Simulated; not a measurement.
# N2OsTiI2, HSE06: a self-consistent calculation at fixed positions

Program: an electronic-structure code (development build), plane waves with its own PAW datasets. The cell is a crystal's, with a point defect. It was generated, and needn't be a real material.

## Input

Lengths are in Å, energies in eV and positions fractional. Keys for the starting density, mixing and convergence are left out.

```yaml
crystal:
  lattice:
    - [3.980531, -0.16754, -0.031473]
    - [-0.14943, 3.520332, 0.007228]
    - [-0.071515, 0.018414, 9.061562]
  atoms:
    - { symbol: "N", position: [0.011427, 0.950779, 0.965845] }
    - { symbol: "N", position: [0.499028, 0.501468, 0.027055] }
    - { symbol: Os, position: [0.999987, 0.448716, 0.090631] }
    - { symbol: Ti, position: [0.507572, 0.983074, 0.922399] }
    - { symbol: I, position: [0.026802, 0.009253, 0.309129] }
    - { symbol: I, position: [0.496794, 0.471148, 0.688603] }
kpoints:
  mp_grid: { grid: [3, 4, 1], shift: [0, 0, 0] }
magnetization:
  spin_polarized: false
scf:
  occupations: { method: fermi_dirac, width: 0.0222 }
hamiltonian:
  pseudopotentials: { kind: paw }
  xc: hse06
basis:
  ecutwfc: 420
```

## Result

The hybrid ran on the mesh above. Its free energy and density were then corrected to a 5×5×2 mesh, by adding the change that a PBE run showed between the two meshes.

- Free energy: -29688.3623 eV per cell, -4948.0604 eV per atom (its zero depends on the PAW datasets)
- Valence electrons: 72
- k-points at the start of the run: 7
- Spin: not polarised

Electrons near each atom are the smooth valence density's integral over a sphere (radii in Å: N 1.02, Os 1.40, Ti 1.40, I 1.40). The spheres may overlap, only waves up to 11 Å⁻¹ are summed, and the values aren't ionic charges.

| Atom | Electrons |
|---|---|
| N 1 | 4.98 |
| N 2 | 5.03 |
| Os 3 | 15.11 |
| Ti 4 | 11.49 |
| I 5 | 15.19 |
| I 6 | 15.20 |

Long-wave Fourier components of the smooth valence density, as its integral over the cell times exp(-iG·r), in electrons:

| h k l | d, Å | Re | Im |
|---|---|---|---|
| 0 0 1 | 9.061 | 20.1 | -2.60 |
| 0 0 2 | 4.530 | -1.16 | -3.42 |
| 1 0 0 | 3.970 | 2.35 | -2.18 |
| 1 0 -1 | 3.657 | 3.63 | 30.5 |
| 1 0 1 | 3.615 | 0.17 | -28.6 |
| 0 1 0 | 3.511 | -1.96 | -3.98 |
| 0 1 1 | 3.277 | -2.30 | -9.90 |
| 0 1 -1 | 3.270 | -0.14 | 10.3 |
| 0 0 3 | 3.020 | 23.7 | -0.98 |
| 1 0 -2 | 3.009 | -1.29 | -0.81 |
| 1 0 2 | 2.963 | 0.30 | 3.49 |
| 0 1 2 | 2.779 | -4.26 | 29.7 |
| 0 1 -2 | 2.771 | 4.20 | -25.9 |
| 1 -1 0 | 2.747 | 10.3 | 0.03 |

This state isn't known to be the ground state.
